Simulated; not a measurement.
# MnF3, r2SCAN: a self-consistent calculation at fixed positions

Program: an electronic-structure code (development build), plane waves with its own PAW datasets. The system is an isolated atom, molecule or cluster in a periodic box.

## Input

Lengths are in Å, energies in eV and positions fractional. Keys for the starting density, mixing and convergence are left out.

```yaml
crystal:
  lattice:
    - [12.777877, 0.0, 0.0]
    - [0.0, 12.707198, 0.0]
    - [0.0, 0.0, 11.559716]
  atoms:
    - { symbol: Mn, position: [0.46321902, 0.460481934, 0.567211881], spin: 4.5 }
    - { symbol: F, position: [0.430787691, 0.606293384, 0.516919172] }
    - { symbol: F, position: [0.608471142, 0.480196595, 0.479188631] }
    - { symbol: F, position: [0.391528858, 0.393706616, 0.432788119] }
kpoints:
  mp_grid: { grid: [1, 1, 1], shift: [0.0, 0.0, 0.0] }
magnetization:
  spin_polarized: true
scf:
  occupations: { method: fermi_dirac }
hamiltonian:
  pseudopotentials: { kind: paw }
  xc: r2scan
basis:
  ecutwfc: 500
```

## Result

- Free energy: -6329.8138 eV per cell, -1582.4534 eV per atom (its zero depends on the PAW datasets)
- Energy extrapolated to zero smearing: -6329.7494 eV per cell
- Valence electrons: 36
- k-points at the start of the run: 1
- Spin: collinear
- Total spin moment of the cell: about 4.0 μB

Electrons near each atom are the smooth valence density's integral over a sphere (radii in Å: Mn 1.40, F 0.96). The spheres may overlap, only waves up to 11 Å⁻¹ are summed, and the values aren't ionic charges. The spin moments are the program's own, from other spheres that don't overlap.

| Atom | Electrons | Spin moment, μB |
|---|---|---|
| Mn 1 | 13.78 | 3.71 |
| F 2 | 6.58 | -0.13 |
| F 3 | 6.55 | -0.20 |
| F 4 | 6.60 | -0.06 |

Long-wave Fourier components of the smooth valence density, as its integral over the cell times exp(-iG·r), in electrons:

| h k l | d, Å | Re | Im |
|---|---|---|---|
| 1 0 0 | 12.778 | -31.1 | -6.17 |
| 0 1 0 | 12.707 | -31.7 | -4.23 |
| 0 0 1 | 11.560 | -33.3 | 2.36 |
| 1 1 0 | 9.010 | 26.4 | 7.68 |
| 1 -1 0 | 9.010 | 28.6 | 1.10 |
| 1 0 1 | 8.572 | 29.0 | 2.46 |
| 1 0 -1 | 8.572 | 28.4 | 8.35 |
| 0 1 1 | 8.551 | 28.3 | 0.89 |
| 0 1 -1 | 8.551 | 30.5 | 6.13 |
| 1 1 1 | 7.106 | -24.5 | -2.45 |
| 1 1 -1 | 7.106 | -24.7 | -10.5 |
| 1 -1 1 | 7.106 | -27.4 | 1.04 |
| 1 -1 -1 | 7.106 | -25.0 | -3.21 |
| 2 0 0 | 6.389 | 18.8 | 11.0 |

This state isn't known to be the ground state.
